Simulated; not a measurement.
# EuP2Mn2, PBE +U: a self-consistent calculation at fixed positions

Program: an electronic-structure code (development build), plane waves with its own PAW datasets. The cell is strained, with displaced atoms. It was generated, and needn't be a real material.

## Input

Lengths are in Å, energies in eV and positions fractional. Keys for the starting density, mixing and convergence are left out.

```yaml
crystal:
  lattice:
    - [1.982809, 3.545149, 0.055893]
    - [-1.996775, 3.553212, -0.000545]
    - [0.09582, 0.054254, 6.836786]
  atoms:
    - { symbol: Eu, position: [0.003075, 0.998778, 0.999529] }
    - { symbol: P, position: [0.336815, 0.320932, 0.268455] }
    - { symbol: P, position: [0.6804, 0.668068, 0.734642] }
    - { symbol: Mn, position: [0.33381, 0.329791, 0.621018] }
    - { symbol: Mn, position: [0.671074, 0.673013, 0.367241] }
kpoints:
  mp_grid: { grid: [5, 5, 3], shift: [0.5, 0.5, 0.0] }
magnetization:
  spin_polarized: true
scf:
  occupations: { method: gaussian, width: 0.1013 }
hamiltonian:
  pseudopotentials: { kind: paw }
  xc: pbe
  hubbard:
    projectors: all-electron-ortho-atomic
    sites: [{ species: Mn, l: d, u_eff: 3.05 }]
basis:
  ecutwfc: 420
```

## Result

- Free energy: -18076.5864 eV per cell, -3615.3173 eV per atom (its zero depends on the PAW datasets)
- Energy extrapolated to zero smearing: -18076.5823 eV per cell
- Valence electrons: 57
- k-points at the start of the run: 38
- Spin: collinear
- Total spin moment of the cell: about 7.0 μB

Electrons near each atom are the smooth valence density's integral over a sphere (radii in Å: Eu 1.40, P 1.39, Mn 1.40). The spheres may overlap, only waves up to 11 Å⁻¹ are summed, and the values aren't ionic charges. The spin moments are the program's own, from other spheres that don't overlap.

| Atom | Electrons | Spin moment, μB |
|---|---|---|
| Eu 1 | 14.85 | 6.64 |
| P 2 | 4.86 | -0.02 |
| P 3 | 4.80 | -0.04 |
| Mn 4 | 14.31 | 3.94 |
| Mn 5 | 14.32 | -3.90 |

Long-wave Fourier components of the smooth valence density, as its integral over the cell times exp(-iG·r), in electrons:

| h k l | d, Å | Re | Im |
|---|---|---|---|
| 0 0 1 | 6.834 | -5.21 | -0.68 |
| 1 1 0 | 3.549 | -3.90 | 0.21 |
| 0 1 0 | 3.477 | -1.88 | 0.11 |
| 1 0 0 | 3.464 | -2.30 | 0.10 |
| 0 0 2 | 3.417 | 5.64 | 0.11 |
| 1 1 1 | 3.170 | 8.99 | -0.26 |
| 1 0 1 | 3.131 | 27.2 | 0.50 |
| 1 1 -1 | 3.129 | 27.7 | -1.39 |
| 0 1 -1 | 3.120 | 7.45 | 0.52 |
| 0 1 1 | 3.078 | 26.8 | 0.60 |
| 1 0 -1 | 3.050 | 7.49 | -0.06 |
| 1 1 2 | 2.481 | 24.4 | 0.69 |
| 1 0 2 | 2.473 | -6.17 | -1.13 |
| 0 1 -2 | 2.458 | 24.5 | -1.29 |

This state isn't known to be the ground state.
